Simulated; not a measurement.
# PdF6Rb2IrEuIn2, PBE: a self-consistent calculation at fixed positions

Program: an electronic-structure code (development build), plane waves with its own PAW datasets. The cell is a stack of two films. It was generated, and needn't be a real material.

## Input

Lengths are in Å, energies in eV and positions fractional. Keys for the starting density, mixing and convergence are left out.

```yaml
crystal:
  lattice:
    - [5.437724, 0.00063, 0.090742]
    - [2.718317, -4.672553, 0.037939]
    - [0.164286, 0.015537, 10.109687]
  atoms:
    - { symbol: Pd, position: [0.942204, 0.685555, 0.298802] }
    - { symbol: F, position: [0.24451, 0.551087, 0.427281] }
    - { symbol: F, position: [0.829609, 0.947505, 0.421814] }
    - { symbol: F, position: [0.689204, 0.803082, 0.166639] }
    - { symbol: F, position: [0.09995, 0.374768, 0.173688] }
    - { symbol: F, position: [0.100306, 0.797531, 0.173338] }
    - { symbol: F, position: [0.800459, 0.519367, 0.429917] }
    - { symbol: Rb, position: [0.271432, 0.013646, 0.444668] }
    - { symbol: Rb, position: [0.611369, 0.352103, 0.146379] }
    - { symbol: Ir, position: [0.250349, 0.61718, 0.673496] }
    - { symbol: Eu, position: [0.951134, 0.273304, 0.863092] }
    - { symbol: In, position: [0.508209, 0.018537, 0.755941] }
    - { symbol: In, position: [0.256086, 0.581385, 0.919173] }
kpoints:
  mp_grid: { grid: [4, 4, 2], shift: [0.5, 0.5, 0.5] }
magnetization:
  spin_polarized: false
scf:
  occupations: { method: fermi_dirac }
  lower_state_search: "off"
hamiltonian:
  pseudopotentials: { kind: paw }
  xc: pbe
basis:
  ecutwfc: 420
```

## Result

- Free energy: -50243.0057 eV per cell, -3864.8466 eV per atom (its zero depends on the PAW datasets)
- Energy extrapolated to zero smearing: -50242.5046 eV per cell
- Valence electrons: 138
- k-points at the start of the run: 16
- Spin: not polarised

Electrons near each atom are the smooth valence density's integral over a sphere (radii in Å: Pd 1.40, F 0.96, Rb 1.40, Ir 1.40, Eu 1.40, In 1.40). The spheres may overlap, only waves up to 11 Å⁻¹ are summed, and the values aren't ionic charges.

| Atom | Electrons |
|---|---|
| Pd 1 | 19.05 |
| F 2 | 6.70 |
| F 3 | 6.82 |
| F 4 | 6.77 |
| F 5 | 6.73 |
| F 6 | 6.81 |
| F 7 | 6.70 |
| Rb 8 | 7.53 |
| Rb 9 | 7.55 |
| Ir 10 | 15.69 |
| Eu 11 | 14.79 |
| In 12 | 11.42 |
| In 13 | 11.67 |

Long-wave Fourier components of the smooth valence density, as its integral over the cell times exp(-iG·r), in electrons:

| h k l | d, Å | Re | Im |
|---|---|---|---|
| 0 0 1 | 10.105 | -2.60 | -8.44 |
| 0 0 2 | 5.053 | -22.9 | 17.3 |
| 1 0 0 | 4.699 | 22.9 | -12.7 |
| 1 1 0 | 4.698 | -6.34 | 22.4 |
| 0 1 0 | 4.673 | -20.8 | 20.3 |
| 1 0 1 | 4.311 | 19.5 | -17.8 |
| 1 1 1 | 4.305 | 14.2 | 7.37 |
| 0 1 -1 | 4.246 | -21.3 | -19.1 |
| 0 1 1 | 4.236 | 13.1 | -9.96 |
| 1 1 -1 | 4.217 | -3.94 | -19.9 |
| 1 0 -1 | 4.213 | -19.6 | 19.7 |
| 1 0 2 | 3.494 | -10.5 | 14.5 |
| 1 1 2 | 3.488 | 21.4 | -15.9 |
| 0 1 -2 | 3.436 | -7.77 | -8.00 |

This state isn't known to be the ground state.
